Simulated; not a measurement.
# Co2MnCr, PBE: a self-consistent calculation at fixed positions

Program: an electronic-structure code (development build), plane waves with its own PAW datasets. The cell is a known structure type with other elements put in, at an estimated volume, with no exact symmetry. It was generated, and needn't be a real material.

## Input

Lengths are in Å, energies in eV and positions fractional. Keys for the starting density, mixing and convergence are left out.

```yaml
crystal:
  lattice:
    - [-0.14273646, 2.95244929, 3.01484365]
    - [3.00132722, 0.1635965, 2.75594805]
    - [2.94457657, 3.02162578, -0.09175549]
  atoms:
    - { symbol: Co, position: [0.999280056, 0.974686886, 0.008461285], spin: 2.64, spin_axis: [0.0, 0.0, 1.0] }
    - { symbol: Mn, position: [0.263282745, 0.265027457, 0.262056148], spin: 3.96, spin_axis: [0.86603, 0.0, 0.5] }
    - { symbol: Co, position: [0.502042663, 0.508594058, 0.483650744], spin: 2.64, spin_axis: [0.86603, 0.0, -0.5] }
    - { symbol: Cr, position: [0.758322526, 0.754649337, 0.741286379], spin: 2.64, spin_axis: [0.0, 0.0, -1.0] }
kpoints:
  mp_grid: { grid: [5, 6, 5], shift: [0.0, 0.0, 0.5] }
magnetization:
  noncollinear: true
  spin_orbit: false
scf:
  occupations: { method: methfessel_paxton, width: 0.2531 }
hamiltonian:
  pseudopotentials: { kind: paw }
  xc: pbe
basis:
  ecutwfc: 420
```

## Result

The moments were held by a constraint that the input above leaves out: spin_locking {"lock_directions": true}.

- Free energy: -17527.6388 eV per cell, -4381.9097 eV per atom (its zero depends on the PAW datasets)
- Energy extrapolated to zero smearing: -17527.6376 eV per cell
- Valence electrons: 63
- k-points at the start of the run: 76
- Spin: spinor wavefunctions
- Total spin moment of the cell: about (3.9, 0.0, 0.3) μB

Electrons near each atom are the smooth valence density's integral over a sphere (radii in Å: Co 1.39, Mn 1.40, Cr 1.40). The spheres may overlap, only waves up to 11 Å⁻¹ are summed, and the values aren't ionic charges. The spin moments are the program's own, under a smooth weight round each atom that overlaps its neighbours', so an atom can show some of a neighbour's spin and they needn't add up to the total.

| Atom | Electrons | Spin moment (x, y, z), μB |
|---|---|---|
| Co 1 | 16.74 | 0.03, 0.00, 1.30 |
| Mn 2 | 14.57 | 2.55, 0.00, 1.48 |
| Co 3 | 16.75 | 1.17, 0.00, -0.67 |
| Cr 4 | 13.44 | 0.00, 0.00, -1.72 |

Long-wave Fourier components of the smooth valence density, as its integral over the cell times exp(-iG·r), in electrons:

| h k l | d, Å | Re | Im |
|---|---|---|---|
| 1 0 0 | 3.547 | -0.42 | -0.78 |
| 0 0 1 | 3.445 | -1.37 | -3.12 |
| 1 1 1 | 3.392 | 2.45 | 1.67 |
| 0 1 0 | 3.280 | -0.90 | 1.82 |
| 0 1 1 | 3.044 | 5.51 | 3.52 |
| 1 1 0 | 2.921 | 5.42 | 3.77 |
| 1 0 1 | 2.905 | 5.48 | 2.11 |
| 1 0 -1 | 2.187 | 35.7 | -1.42 |
| 2 1 1 | 2.109 | 34.2 | -1.77 |
| 1 1 2 | 2.107 | 34.1 | -0.40 |
| 1 -1 0 | 2.096 | 34.4 | -1.19 |
| 1 2 1 | 2.036 | 32.8 | -0.56 |
| 0 1 -1 | 2.015 | 32.9 | -0.17 |
| 1 -1 -1 | 1.864 | -1.12 | 0.51 |
